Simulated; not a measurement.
# BiS2CrSe, a composed functional: a self-consistent calculation at fixed positions

Program: an electronic-structure code (development build), plane waves with its own PAW datasets. The cell is a crystal's, with a point defect. It was generated, and needn't be a real material.

## Input

Lengths are in Å, energies in eV and positions fractional. Keys for the starting density, mixing and convergence are left out.

```yaml
crystal:
  lattice:
    - [3.703698, -0.110364, 0.021257]
    - [-1.947427, 3.557001, -0.044781]
    - [-1.839809, 1.141007, 8.002598]
  atoms:
    - { symbol: Bi, position: [0.144839, 0.819426, 0.496062] }
    - { symbol: S, position: [0.400473, 0.653265, 0.148077] }
    - { symbol: Cr, position: [0.972771, 0.958132, 0.017653], spin: 3.0 }
    - { symbol: S, position: [0.63848, 0.415085, 0.820325] }
    - { symbol: Se, position: [0.817743, 0.248719, 0.319115] }
kpoints:
  mp_grid: { grid: [3, 3, 1], shift: [0, 0, 0] }
magnetization:
  spin_polarized: true
scf:
  occupations: { method: fermi_dirac }
hamiltonian:
  pseudopotentials: { kind: paw }
  xc:
    exchange: hjs_pbesol
    correlation: pbesol
    exx: { coeff: 0.163, omega: 0.17 }
basis:
  ecutwfc: 420
```

## Result

The hybrid ran on the mesh above. Its free energy and density were then corrected to a 6×5×3 mesh, by adding the change that a PBEsol run showed between the two meshes.

- Free energy: -22834.4478 eV per cell, -4566.8896 eV per atom (its zero depends on the PAW datasets)
- Valence electrons: 57
- k-points at the start of the run: 5
- Spin: collinear
- Total spin moment of the cell: about 3.0 μB

Electrons near each atom are the smooth valence density's integral over a sphere (radii in Å: Bi 1.40, S 1.32, Cr 1.40, Se 1.40). The spheres may overlap, only waves up to 11 Å⁻¹ are summed, and the values aren't ionic charges. The spin moments are the program's own, from other spheres that don't overlap.

| Atom | Electrons | Spin moment, μB |
|---|---|---|
| Bi 1 | 12.86 | -0.01 |
| S 2 | 5.55 | -0.12 |
| Cr 3 | 13.08 | 2.91 |
| S 4 | 5.12 | -0.26 |
| Se 5 | 15.23 | 0.00 |

Long-wave Fourier components of the smooth valence density, as its integral over the cell times exp(-iG·r), in electrons:

| h k l | d, Å | Re | Im |
|---|---|---|---|
| 0 0 1 | 8.023 | -1.23 | -14.7 |
| 0 0 2 | 4.011 | 8.98 | 7.10 |
| 0 1 0 | 3.470 | 9.04 | 0.07 |
| 0 1 1 | 3.341 | -2.99 | -1.83 |
| 1 -1 -1 | 3.309 | 9.07 | -3.65 |
| 1 -1 0 | 3.243 | -4.08 | -3.63 |
| 1 0 0 | 3.168 | 15.0 | 5.79 |
| 1 0 -1 | 3.089 | -5.74 | 8.74 |
| 0 1 -1 | 3.049 | 10.1 | 2.66 |
| 1 -1 -2 | 2.904 | 10.4 | -0.41 |
| 1 0 1 | 2.822 | 6.59 | -1.50 |
| 0 1 2 | 2.804 | 23.9 | 13.8 |
| 1 -1 1 | 2.774 | 23.6 | 12.1 |
| 0 0 3 | 2.674 | 6.98 | -2.04 |

This state isn't known to be the ground state.
